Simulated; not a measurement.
# Ce2H2Ge2V2, a composed functional: a self-consistent calculation at fixed positions

Program: an electronic-structure code (development build), plane waves with its own PAW datasets. The cell is a known structure type with other elements put in, at an estimated volume. It was generated, and needn't be a real material.

## Input

Lengths are in Å, energies in eV and positions fractional. Keys for the starting density, mixing and convergence are left out.

```yaml
crystal:
  lattice:
    - [4.13260975, 0.0, 0.0]
    - [0.0, 4.13260975, 0.0]
    - [0.0, 0.0, 7.91231153]
  atoms:
    - { symbol: Ce, position: [0.25, 0.25, 0.6709] }
    - { symbol: Ce, position: [0.75, 0.75, 0.3291] }
    - { symbol: H, position: [0.25, 0.75, 0.5] }
    - { symbol: H, position: [0.75, 0.25, 0.5] }
    - { symbol: Ge, position: [0.25, 0.25, 0.1643] }
    - { symbol: Ge, position: [0.75, 0.75, 0.8357] }
    - { symbol: V, position: [0.75, 0.25, 0.0] }
    - { symbol: V, position: [0.25, 0.75, 0.0] }
kpoints:
  mp_grid: { grid: [4, 4, 3], shift: [0.0, 0.0, 0.5] }
magnetization:
  spin_polarized: false
scf:
  occupations: { method: fermi_dirac, width: 0.0353 }
  lower_state_search: standard
hamiltonian:
  pseudopotentials: { kind: paw }
  xc: { exchange: r2scan, correlation: pbe }
basis:
  ecutwfc: 500
```

## Result

- Free energy: -27652.0656 eV per cell, -3456.5082 eV per atom (its zero depends on the PAW datasets)
- Energy extrapolated to zero smearing: -27652.0468 eV per cell
- Valence electrons: 80
- k-points at the start of the run: 12
- Spin: not polarised

Electrons near each atom are the smooth valence density's integral over a sphere (radii in Å: Ce 1.40, H 0.66, Ge 1.40, V 1.40). The spheres may overlap, only waves up to 11 Å⁻¹ are summed, and the values aren't ionic charges.

| Atom | Electrons |
|---|---|
| Ce 1 | 9.24 |
| Ce 2 | 9.24 |
| H 3 | 0.65 |
| H 4 | 0.65 |
| Ge 5 | 13.42 |
| Ge 6 | 13.42 |
| V 7 | 12.36 |
| V 8 | 12.36 |

Long-wave Fourier components of the smooth valence density, as its integral over the cell times exp(-iG·r), in electrons:

| h k l | d, Å | Re | Im |
|---|---|---|---|
| 0 0 1 | 7.912 | 26.0 | 0.00 |
| 0 0 2 | 3.956 | 3.58 | 0.00 |
| 0 1 1 | 3.663 | -7.98 | 0.00 |
| 0 1 -1 | 3.663 | 7.98 | 0.00 |
| 1 0 1 | 3.663 | -7.98 | 0.00 |
| 1 0 -1 | 3.663 | 7.98 | 0.00 |
| 1 1 0 | 2.922 | -9.96 | 0.00 |
| 1 -1 0 | 2.922 | 9.96 | 0.00 |
| 0 1 2 | 2.858 | -23.5 | 0.00 |
| 0 1 -2 | 2.858 | 23.5 | 0.00 |
| 1 0 2 | 2.858 | -23.5 | 0.00 |
| 1 0 -2 | 2.858 | 23.5 | 0.00 |
| 1 1 1 | 2.741 | 8.29 | 0.00 |
| 1 1 -1 | 2.741 | 8.29 | 0.00 |

This state isn't known to be the ground state.
